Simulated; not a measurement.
# Ba4Sb4Zn2, PBE: a self-consistent calculation at fixed positions

Program: an electronic-structure code (development build), plane waves with its own PAW datasets. The cell is strained, with displaced atoms. It was generated, and needn't be a real material.

## Input

Lengths are in Å, energies in eV and positions fractional. Keys for the starting density, mixing and convergence are left out.

```yaml
crystal:
  lattice:
    - [-0.010348, -0.008907, 7.007827]
    - [7.115292, -3.608397, 3.498009]
    - [7.129266, 3.615522, -3.519023]
  atoms:
    - { symbol: Ba, position: [0.286393, 0.073858, 0.656255] }
    - { symbol: Ba, position: [0.696933, 0.938047, 0.330859] }
    - { symbol: Ba, position: [0.197785, 0.666114, 0.049074] }
    - { symbol: Ba, position: [0.79679, 0.338972, 0.934116] }
    - { symbol: Sb, position: [0.294439, 0.822432, 0.407001] }
    - { symbol: Sb, position: [0.711359, 0.174167, 0.595533] }
    - { symbol: Sb, position: [0.199523, 0.414359, 0.815082] }
    - { symbol: Sb, position: [0.79406, 0.59744, 0.183077] }
    - { symbol: Zn, position: [0.243405, 0.510673, 0.494607] }
    - { symbol: Zn, position: [0.743703, 0.506435, 0.501036] }
kpoints:
  mp_grid: { grid: [4, 3, 3], shift: [0.5, 0.5, 0.0] }
magnetization:
  spin_polarized: false
scf:
  occupations: { method: cold, width: 0.0647 }
  lower_state_search: "off"
hamiltonian:
  pseudopotentials: { kind: paw }
  xc: pbe
basis:
  ecutwfc: 420
```

## Result

- Free energy: -56383.0698 eV per cell, -5638.3070 eV per atom (its zero depends on the PAW datasets)
- Energy extrapolated to zero smearing: -56383.0698 eV per cell
- Valence electrons: 124
- k-points at the start of the run: 18
- Spin: not polarised

Electrons near each atom are the smooth valence density's integral over a sphere (radii in Å: Ba 1.40, Sb 1.40, Zn 1.40). The spheres may overlap, only waves up to 11 Å⁻¹ are summed, and the values aren't ionic charges.

| Atom | Electrons |
|---|---|
| Ba 1 | 7.35 |
| Ba 2 | 7.35 |
| Ba 3 | 7.35 |
| Ba 4 | 7.34 |
| Sb 5 | 13.17 |
| Sb 6 | 13.15 |
| Sb 7 | 13.18 |
| Sb 8 | 13.17 |
| Zn 9 | 11.16 |
| Zn 10 | 11.17 |

Long-wave Fourier components of the smooth valence density, as its integral over the cell times exp(-iG·r), in electrons:

| h k l | d, Å | Re | Im |
|---|---|---|---|
| 0 1 1 | 7.122 | 25.2 | -1.11 |
| 0 0 1 | 6.439 | -27.0 | 0.38 |
| 0 1 0 | 6.434 | -26.2 | 1.73 |
| 1 0 -1 | 6.295 | -0.47 | -0.94 |
| 1 1 0 | 6.281 | -0.12 | 0.06 |
| 1 1 -1 | 5.033 | 0.58 | -0.27 |
| 1 0 0 | 5.021 | 1.24 | 0.15 |
| 1 0 -2 | 4.116 | -23.4 | -1.25 |
| 1 -1 -1 | 4.106 | 22.2 | 0.41 |
| 1 2 0 | 4.105 | 22.2 | -0.72 |
| 1 1 1 | 4.101 | -22.0 | 1.66 |
| 0 1 2 | 3.968 | -18.4 | -0.14 |
| 0 2 1 | 3.965 | -17.4 | 2.82 |
| 1 -1 -2 | 3.936 | -0.91 | 1.44 |

This state isn't known to be the ground state.
